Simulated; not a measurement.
# Hg2Li2Y2Se6, PBE: a self-consistent calculation at fixed positions

Program: an electronic-structure code (development build), plane waves with its own PAW datasets. The cell is a known structure type with other elements put in, then strained and with its atoms displaced. It was generated, and needn't be a real material.

## Input

Lengths are in Å, energies in eV and positions fractional. Keys for the starting density, mixing and convergence are left out.

```yaml
crystal:
  lattice:
    - [3.92707, -0.00876, 0.018003]
    - [1.979964, -7.433044, 0.067607]
    - [-0.046886, 0.081379, -10.389587]
  atoms:
    - { symbol: Hg, position: [0.496287, 0.093142, 0.770261] }
    - { symbol: Hg, position: [0.562514, 0.917822, 0.251671] }
    - { symbol: Li, position: [0.781069, 0.528827, 0.758951] }
    - { symbol: Li, position: [0.323912, 0.463037, 0.255005] }
    - { symbol: "Y", position: [0.016235, 0.002075, 0.010987] }
    - { symbol: "Y", position: [0.981643, 0.02175, 0.485178] }
    - { symbol: Se, position: [0.390445, 0.252037, 0.971746] }
    - { symbol: Se, position: [0.569524, 0.755103, 0.458683] }
    - { symbol: Se, position: [0.599629, 0.751677, 0.057383] }
    - { symbol: Se, position: [0.383471, 0.242376, 0.550342] }
    - { symbol: Se, position: [0.021236, 0.868805, 0.754985] }
    - { symbol: Se, position: [0.945224, 0.123328, 0.24791] }
kpoints:
  mp_grid: { grid: [5, 3, 2], shift: [0.5, 0.0, 0.5] }
magnetization:
  spin_polarized: false
scf:
  occupations: { method: fermi_dirac }
  lower_state_search: "off"
hamiltonian:
  pseudopotentials: { kind: paw }
  xc: pbe
basis:
  ecutwfc: 420
```

## Result

- Free energy: -68556.8144 eV per cell, -5713.0679 eV per atom (its zero depends on the PAW datasets)
- Energy extrapolated to zero smearing: -68556.8143 eV per cell
- Valence electrons: 164
- k-points at the start of the run: 15
- Spin: not polarised

Electrons near each atom are the smooth valence density's integral over a sphere (radii in Å: Hg 1.40, Li 1.40, Y 1.40, Se 1.40). The spheres may overlap, only waves up to 11 Å⁻¹ are summed, and the values aren't ionic charges.

| Atom | Electrons |
|---|---|
| Hg 1 | 18.93 |
| Hg 2 | 19.03 |
| Li 3 | 2.14 |
| Li 4 | 2.15 |
| Y 5 | 9.10 |
| Y 6 | 9.12 |
| Se 7 | 15.25 |
| Se 8 | 15.14 |
| Se 9 | 15.28 |
| Se 10 | 15.23 |
| Se 11 | 15.27 |
| Se 12 | 15.44 |

Long-wave Fourier components of the smooth valence density, as its integral over the cell times exp(-iG·r), in electrons:

| h k l | d, Å | Re | Im |
|---|---|---|---|
| 0 0 1 | 10.388 | 3.02 | -3.66 |
| 0 1 0 | 7.428 | 67.0 | -2.00 |
| 0 1 -1 | 6.088 | -11.3 | 1.69 |
| 0 1 1 | 5.998 | 13.4 | -3.59 |
| 0 0 2 | 5.194 | -1.93 | 0.19 |
| 0 1 -2 | 4.288 | -25.6 | -6.00 |
| 0 1 2 | 4.226 | -25.0 | 1.11 |
| 1 1 0 | 3.801 | -22.7 | 5.39 |
| 1 0 0 | 3.792 | -31.7 | 4.37 |
| 0 2 0 | 3.714 | -20.7 | -2.50 |
| 1 1 -1 | 3.584 | 27.3 | 4.65 |
| 1 0 -1 | 3.568 | -15.9 | -1.19 |
| 1 0 1 | 3.557 | 15.4 | 2.24 |
| 1 1 1 | 3.555 | -30.8 | 1.03 |

This state isn't known to be the ground state.
